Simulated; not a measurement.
# Cu2TeN2, PBE: a self-consistent calculation at fixed positions

Program: an electronic-structure code (development build), plane waves with its own PAW datasets. The cell is a known structure type with other elements put in, then strained and with its atoms displaced. It was generated, and needn't be a real material.

## Input

Lengths are in Å, energies in eV and positions fractional. Keys for the starting density, mixing and convergence are left out.

```yaml
crystal:
  lattice:
    - [0.027404, 3.739416, 0.06099]
    - [3.71528, 0.027404, -0.014048]
    - [1.89367, 1.78647, -5.753421]
  atoms:
    - { symbol: Cu, position: [0.389918, 0.319143, 0.278088] }
    - { symbol: Cu, position: [0.713669, 0.666762, 0.682717] }
    - { symbol: Te, position: [0.00057, 0.990966, 0.003603] }
    - { symbol: "N", position: [0.229712, 0.734163, 0.499637] }
    - { symbol: "N", position: [0.754864, 0.301507, 0.508582] }
kpoints:
  mp_grid: { grid: [5, 5, 3], shift: [0.5, 0.5, 0.5] }
magnetization:
  spin_polarized: false
scf:
  occupations: { method: fermi_dirac }
  lower_state_search: "off"
hamiltonian:
  pseudopotentials: { kind: paw }
  xc: pbe
basis:
  ecutwfc: 420
```

## Result

- Free energy: -20991.2965 eV per cell, -4198.2593 eV per atom (its zero depends on the PAW datasets)
- Energy extrapolated to zero smearing: -20991.2386 eV per cell
- Valence electrons: 64
- k-points at the start of the run: 38
- Spin: not polarised

Electrons near each atom are the smooth valence density's integral over a sphere (radii in Å: Cu 1.40, Te 1.40, N 1.02). The spheres may overlap, only waves up to 11 Å⁻¹ are summed, and the values aren't ionic charges.

| Atom | Electrons |
|---|---|
| Cu 1 | 18.24 |
| Cu 2 | 18.65 |
| Te 3 | 13.88 |
| N 4 | 4.43 |
| N 5 | 4.41 |

Long-wave Fourier components of the smooth valence density, as its integral over the cell times exp(-iG·r), in electrons:

| h k l | d, Å | Re | Im |
|---|---|---|---|
| 0 0 1 | 5.774 | -5.75 | -1.36 |
| 1 0 0 | 3.591 | -4.18 | 5.20 |
| 0 1 1 | 3.545 | -9.36 | -3.54 |
| 0 1 0 | 3.528 | -5.16 | 0.10 |
| 1 0 1 | 3.522 | -10.1 | 3.83 |
| 0 0 2 | 2.887 | -7.49 | -6.46 |
| 1 0 -1 | 2.727 | 32.3 | -11.5 |
| 0 1 2 | 2.684 | 30.0 | 7.31 |
| 0 1 -1 | 2.663 | 36.2 | -1.56 |
| 1 1 1 | 2.655 | 28.9 | -3.42 |
| 1 0 2 | 2.638 | 33.8 | -2.35 |
| 1 -1 0 | 2.615 | 27.7 | -11.2 |
| 1 1 0 | 2.429 | -0.22 | 3.79 |
| 1 -1 -1 | 2.409 | 7.41 | 3.38 |

This state isn't known to be the ground state.
